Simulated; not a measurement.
# CaAl2Ge2, PBE: a self-consistent calculation at fixed positions

Program: an electronic-structure code (development build), plane waves with its own PAW datasets. The cell matches entry 8101147 of the Crystallography Open Database, at 1.011 times its volume per atom.

## Input

Lengths are in Å, energies in eV and positions fractional. Keys for the starting density, mixing and convergence are left out.

```yaml
crystal:
  lattice:
    - [4.191559, 0.0, 0.0]
    - [-2.09578, 3.630001, 0.0]
    - [0.0, 0.0, 7.203612]
  atoms:
    - { symbol: Ca, position: [0.0, 0.0, 0.0] }
    - { symbol: Al, position: [0.3333, 0.6667, 0.6293] }
    - { symbol: Al, position: [0.6667, 0.3333, 0.3707] }
    - { symbol: Ge, position: [0.3333, 0.6667, 0.26217] }
    - { symbol: Ge, position: [0.6667, 0.3333, 0.73783] }
kpoints:
  mp_grid: { grid: [5, 5, 3], shift: [0.0, 0.0, 0.5] }
magnetization:
  spin_polarized: false
scf:
  occupations: { method: gaussian, width: 0.0601 }
  lower_state_search: "off"
hamiltonian:
  pseudopotentials: { kind: paw }
  xc: pbe
basis:
  ecutwfc: 420
```

## Result

- Free energy: -11483.7253 eV per cell, -2296.7451 eV per atom (its zero depends on the PAW datasets)
- Energy extrapolated to zero smearing: -11483.7229 eV per cell
- Valence electrons: 44
- k-points at the start of the run: 24
- Spin: not polarised

Electrons near each atom are the smooth valence density's integral over a sphere (radii in Å: Ca 1.40, Al 1.40, Ge 1.40). The spheres may overlap, only waves up to 11 Å⁻¹ are summed, and the values aren't ionic charges.

| Atom | Electrons |
|---|---|
| Ca 1 | 8.49 |
| Al 2 | 2.13 |
| Al 3 | 2.13 |
| Ge 4 | 13.20 |
| Ge 5 | 13.20 |

Long-wave Fourier components of the smooth valence density, as its integral over the cell times exp(-iG·r), in electrons:

| h k l | d, Å | Re | Im |
|---|---|---|---|
| 0 0 1 | 7.204 | 3.66 | 0.00 |
| 0 1 0 | 3.630 | -5.25 | 0.00 |
| 1 0 0 | 3.630 | -5.25 | 0.00 |
| 1 -1 0 | 3.630 | -5.27 | 0.00 |
| 0 0 2 | 3.602 | -14.9 | 0.00 |
| 0 1 1 | 3.242 | 23.9 | 0.00 |
| 0 1 -1 | 3.242 | -9.58 | 0.00 |
| 1 0 1 | 3.242 | -9.58 | 0.00 |
| 1 0 -1 | 3.242 | 23.9 | 0.00 |
| 1 -1 1 | 3.242 | 23.9 | 0.00 |
| 1 -1 -1 | 3.242 | -9.57 | 0.00 |
| 0 1 2 | 2.557 | 11.5 | 0.00 |
| 0 1 -2 | 2.557 | 15.6 | 0.00 |
| 1 0 2 | 2.557 | 15.6 | 0.00 |

This state isn't known to be the ground state.
